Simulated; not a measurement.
# NaBr, r2SCANh: a self-consistent calculation at fixed positions

Program: an electronic-structure code (development build), plane waves with its own PAW datasets. The cell is a known structure type with other elements put in, then strained and with its atoms displaced. It was generated, and needn't be a real material.

## Input

Lengths are in Å, energies in eV and positions fractional. Keys for the starting density, mixing and convergence are left out.

```yaml
crystal:
  lattice:
    - [0.003816, 2.913086, 2.970282]
    - [2.909371, 0.037421, 2.936678]
    - [2.933883, 2.903994, 0.012908]
  atoms:
    - { symbol: Na, position: [0.937079, 0.055612, 0.981087] }
    - { symbol: Br, position: [0.465316, 0.512163, 0.567717] }
kpoints:
  mp_grid: { grid: [3, 4, 3], shift: [0, 0, 0] }
magnetization:
  spin_polarized: false
scf:
  occupations: { method: fermi_dirac }
hamiltonian:
  pseudopotentials: { kind: paw }
  xc: r2scanh
basis:
  ecutwfc: 500
```

## Result

The hybrid ran on the mesh above. Its free energy and density were then corrected to a 5×5×5 mesh, by adding the change that an r2SCAN run showed between the two meshes.

- Free energy: -4284.6326 eV per cell, -2142.3163 eV per atom (its zero depends on the PAW datasets)
- Valence electrons: 16
- k-points at the start of the run: 19
- Spin: not polarised

Electrons near each atom are the smooth valence density's integral over a sphere (radii in Å: Na 1.40, Br 1.40). The spheres may overlap, only waves up to 11 Å⁻¹ are summed, and the values aren't ionic charges.

| Atom | Electrons |
|---|---|
| Na 1 | 8.31 |
| Br 2 | 6.18 |

Long-wave Fourier components of the smooth valence density, as the integral over the cell of the density times exp(-iG·r), in electrons:

| h k l | d, Å | Re | Im |
|---|---|---|---|
| 1 1 1 | 3.391 | 3.43 | 2.17 |
| 1 0 0 | 3.385 | 2.93 | 1.92 |
| 0 0 1 | 3.371 | 3.68 | 2.31 |
| 0 1 0 | 3.333 | 3.03 | -2.12 |
| 1 1 0 | 2.947 | 9.38 | 0.70 |
| 0 1 1 | 2.920 | 8.83 | -2.83 |
| 1 0 1 | 2.889 | 8.33 | 2.66 |
| 1 0 -1 | 2.081 | 6.03 | 2.06 |
| 2 1 1 | 2.080 | 5.56 | 2.86 |
| 1 2 1 | 2.067 | 6.21 | -1.32 |
| 1 1 2 | 2.064 | 5.91 | 0.96 |
| 0 1 -1 | 2.047 | 5.63 | -2.16 |
| 1 -1 0 | 2.044 | 4.79 | 3.92 |
| 2 1 0 | 1.782 | 4.12 | 1.98 |

This state isn't known to be the ground state.
